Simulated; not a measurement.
# Li9Cl4, a composed functional: a self-consistent calculation at fixed positions

Program: an electronic-structure code (development build), plane waves with its own PAW datasets. The cell is a known structure type with other elements put in, then strained and with its atoms displaced. It was generated, and needn't be a real material.

## Input

Lengths are in Å, energies in eV and positions fractional. Keys for the starting density, mixing and convergence are left out.

```yaml
crystal:
  lattice:
    - [0.158289, 4.978997, -0.076999]
    - [-8.864838, -2.857033, 5.974656]
    - [1.885669, -0.030552, 6.028042]
  atoms:
    - { symbol: Li, position: [0.770049, 0.538398, 0.842526] }
    - { symbol: Li, position: [0.226898, 0.4599, 0.159399] }
    - { symbol: Cl, position: [0.852843, 0.699165, 0.214681] }
    - { symbol: Cl, position: [0.150256, 0.294278, 0.793568] }
    - { symbol: Li, position: [0.903025, 0.825349, 0.646289] }
    - { symbol: Li, position: [0.087722, 0.176808, 0.352097] }
    - { symbol: Li, position: [0.553141, 0.087875, 0.66781] }
    - { symbol: Li, position: [0.452072, 0.905993, 0.34037] }
    - { symbol: Cl, position: [0.62384, 0.233916, 0.051849] }
    - { symbol: Cl, position: [0.404679, 0.766803, 0.924696] }
    - { symbol: Li, position: [0.694465, 0.38216, 0.489381] }
    - { symbol: Li, position: [0.313244, 0.605609, 0.533838] }
    - { symbol: Li, position: [0.998727, 0.001829, 0.996105] }
kpoints:
  mp_grid: { grid: [4, 2, 3], shift: [0.5, 0.5, 0.5] }
magnetization:
  spin_polarized: false
scf:
  occupations: { method: fermi_dirac }
  lower_state_search: "off"
hamiltonian:
  pseudopotentials: { kind: paw }
  xc:
    exchange: { pbe: { weight: 1.0, kappa: 0.715, mu: 0.1494 } }
    correlation: pbesol
basis:
  ecutwfc: 420
```

## Result

- Free energy: -6102.9965 eV per cell, -469.4613 eV per atom (its zero depends on the PAW datasets)
- Energy extrapolated to zero smearing: -6102.9022 eV per cell
- Valence electrons: 55
- k-points at the start of the run: 12
- Spin: not polarised

Electrons near each atom are the smooth valence density's integral over a sphere (radii in Å: Li 1.40, Cl 1.28). The spheres may overlap, only waves up to 11 Å⁻¹ are summed, and the values aren't ionic charges.

| Atom | Electrons |
|---|---|
| Li 1 | 2.31 |
| Li 2 | 2.30 |
| Cl 3 | 6.10 |
| Cl 4 | 6.11 |
| Li 5 | 2.33 |
| Li 6 | 2.32 |
| Li 7 | 2.29 |
| Li 8 | 2.28 |
| Cl 9 | 6.11 |
| Cl 10 | 6.11 |
| Li 11 | 2.30 |
| Li 12 | 2.30 |
| Li 13 | 2.26 |

Long-wave Fourier components of the smooth valence density, as its integral over the cell times exp(-iG·r), in electrons:

| h k l | d, Å | Re | Im |
|---|---|---|---|
| 0 1 0 | 10.139 | -2.19 | -0.25 |
| 0 0 1 | 6.050 | 8.62 | 1.18 |
| 0 1 1 | 6.009 | 4.06 | -0.37 |
| 0 2 0 | 5.069 | -14.0 | -0.18 |
| 1 -1 0 | 4.907 | -0.29 | 0.89 |
| 1 0 0 | 4.751 | -1.04 | 0.95 |
| 0 1 -1 | 4.642 | -3.12 | -0.76 |
| 0 2 1 | 4.587 | -11.6 | -0.78 |
| 1 -2 0 | 4.144 | -1.98 | -0.20 |
| 1 -1 -1 | 3.926 | 3.31 | 0.38 |
| 1 0 1 | 3.885 | 2.34 | -0.56 |
| 1 1 0 | 3.877 | -2.65 | -0.55 |
| 1 -2 -1 | 3.721 | 5.35 | -1.25 |
| 1 -1 1 | 3.705 | -5.88 | 0.24 |

This state isn't known to be the ground state.
